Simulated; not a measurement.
# FeCoO2, PBE: a self-consistent calculation at fixed positions

Program: an electronic-structure code (development build), plane waves with its own PAW datasets. The cell is disordered. It was generated, and needn't be a real material.

## Input

Lengths are in Å, energies in eV and positions fractional. Keys for the starting density, mixing and convergence are left out.

```yaml
crystal:
  lattice:
    - [3.619311, -0.135, -0.23936]
    - [-0.335822, 3.209396, 0.860326]
    - [0.563981, -1.88988, 3.30233]
  atoms:
    - { symbol: Fe, position: [0.180285, 0.133326, 0.397142] }
    - { symbol: Co, position: [0.69384, 0.325124, 0.934197] }
    - { symbol: O, position: [0.573977, 0.701608, 0.588791] }
    - { symbol: O, position: [0.107104, 0.816766, 0.830041] }
kpoints:
  mp_grid: { grid: [5, 6, 5], shift: [0.0, 0.5, 0.5] }
magnetization:
  spin_polarized: false
scf:
  occupations: { method: fermi_dirac }
  lower_state_search: "off"
hamiltonian:
  pseudopotentials: { kind: paw }
  xc: pbe
basis:
  ecutwfc: 420
```

## Result

- Free energy: -10733.6714 eV per cell, -2683.4179 eV per atom (its zero depends on the PAW datasets)
- Energy extrapolated to zero smearing: -10733.5161 eV per cell
- Valence electrons: 45
- k-points at the start of the run: 75
- Spin: not polarised

Electrons near each atom are the smooth valence density's integral over a sphere (radii in Å: Fe 1.40, Co 1.39, O 0.95). The spheres may overlap, only waves up to 11 Å⁻¹ are summed, and the values aren't ionic charges.

| Atom | Electrons |
|---|---|
| Fe 1 | 15.31 |
| Co 2 | 16.34 |
| O 3 | 5.45 |
| O 4 | 5.47 |

Long-wave Fourier components of the smooth valence density, as its integral over the cell times exp(-iG·r), in electrons:

| h k l | d, Å | Re | Im |
|---|---|---|---|
| 0 0 1 | 3.699 | 0.73 | 4.71 |
| 1 0 0 | 3.578 | 0.05 | 0.68 |
| 0 1 0 | 3.192 | 2.48 | -11.9 |
| 0 1 -1 | 2.792 | -3.01 | 0.87 |
| 1 0 1 | 2.667 | -11.8 | 11.5 |
| 1 -1 0 | 2.552 | 3.76 | -12.4 |
| 1 0 -1 | 2.486 | 5.93 | 17.6 |
| 1 -1 1 | 2.404 | -13.7 | -17.2 |
| 1 1 0 | 2.242 | 9.27 | -11.6 |
| 0 1 1 | 2.161 | -12.3 | -9.04 |
| 1 1 -1 | 2.042 | 17.2 | 0.44 |
| 1 -1 -1 | 1.889 | -16.3 | -0.54 |
| 0 0 2 | 1.849 | 7.96 | 14.0 |
| 1 1 1 | 1.813 | 8.29 | 14.4 |

This state isn't known to be the ground state.
